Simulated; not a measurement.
# Rb2S10Be2C2, PBE: a self-consistent calculation at fixed positions

Program: an electronic-structure code (development build), plane waves with its own PAW datasets. The cell is disordered. It was generated, and needn't be a real material.

## Input

Lengths are in Å, energies in eV and positions fractional. Keys for the starting density, mixing and convergence are left out.

```yaml
crystal:
  lattice:
    - [7.165999, 0.529417, -0.425742]
    - [-0.13608, 7.930667, 1.47366]
    - [0.386219, 0.495242, 6.26475]
  atoms:
    - { symbol: Rb, position: [0.608491, 0.821109, 0.576539] }
    - { symbol: Rb, position: [0.759923, 0.313216, 0.591124] }
    - { symbol: S, position: [0.395722, 0.394993, 0.064428] }
    - { symbol: S, position: [0.319548, 0.074342, 0.175105] }
    - { symbol: S, position: [0.710034, 0.535541, 0.059633] }
    - { symbol: S, position: [0.192125, 0.275848, 0.402227] }
    - { symbol: Be, position: [0.631781, 0.012752, 0.025525] }
    - { symbol: Be, position: [0.864834, 0.778763, 0.154666] }
    - { symbol: S, position: [0.20217, 0.768261, 0.252934] }
    - { symbol: S, position: [0.361078, 0.119044, 0.75925] }
    - { symbol: S, position: [0.046133, 0.021393, 0.930589] }
    - { symbol: S, position: [0.068051, 0.532762, 0.093868] }
    - { symbol: S, position: [0.31979, 0.473555, 0.649904] }
    - { symbol: S, position: [0.993973, 0.014611, 0.344297] }
    - { symbol: C, position: [0.82275, 0.247176, 0.105776] }
    - { symbol: C, position: [0.463288, 0.573584, 0.299845] }
kpoints:
  mp_grid: { grid: [3, 3, 3], shift: [0.0, 0.0, 0.5] }
magnetization:
  spin_polarized: false
scf:
  occupations: { method: fermi_dirac }
  lower_state_search: "off"
hamiltonian:
  pseudopotentials: { kind: paw }
  xc: pbe
basis:
  ecutwfc: 420
```

## Result

- Free energy: -16225.8810 eV per cell, -1014.1176 eV per atom (its zero depends on the PAW datasets)
- Energy extrapolated to zero smearing: -16225.7167 eV per cell
- Valence electrons: 90
- k-points at the start of the run: 14
- Spin: not polarised

Electrons near each atom are the smooth valence density's integral over a sphere (radii in Å: Rb 1.40, S 1.32, Be 1.31, C 1.06). The spheres may overlap, only waves up to 11 Å⁻¹ are summed, and the values aren't ionic charges.

| Atom | Electrons |
|---|---|
| Rb 1 | 7.47 |
| Rb 2 | 7.48 |
| S 3 | 5.07 |
| S 4 | 5.16 |
| S 5 | 5.10 |
| S 6 | 5.05 |
| Be 7 | 1.29 |
| Be 8 | 1.43 |
| S 9 | 5.06 |
| S 10 | 5.12 |
| S 11 | 5.04 |
| S 12 | 5.06 |
| S 13 | 4.99 |
| S 14 | 5.09 |
| C 15 | 3.06 |
| C 16 | 3.12 |

Long-wave Fourier components of the smooth valence density, as its integral over the cell times exp(-iG·r), in electrons:

| h k l | d, Å | Re | Im |
|---|---|---|---|
| 0 1 0 | 7.787 | -1.81 | -9.76 |
| 1 0 0 | 7.191 | -2.22 | -7.60 |
| 0 0 1 | 6.083 | 1.86 | -11.1 |
| 0 1 1 | 5.536 | 2.13 | 1.14 |
| 1 1 0 | 5.403 | 4.17 | -4.68 |
| 1 -1 0 | 5.170 | 8.73 | 0.13 |
| 1 0 -1 | 4.652 | 11.3 | 4.82 |
| 1 0 1 | 4.636 | -1.30 | -9.68 |
| 1 1 1 | 4.447 | -0.03 | -3.36 |
| 1 -1 -1 | 4.328 | 1.84 | -9.98 |
| 0 1 -1 | 4.287 | -5.90 | -2.67 |
| 0 2 0 | 3.893 | 5.07 | 1.52 |
| 0 2 1 | 3.747 | 8.36 | -10.5 |
| 1 1 -1 | 3.727 | 1.51 | 7.24 |

This state isn't known to be the ground state.
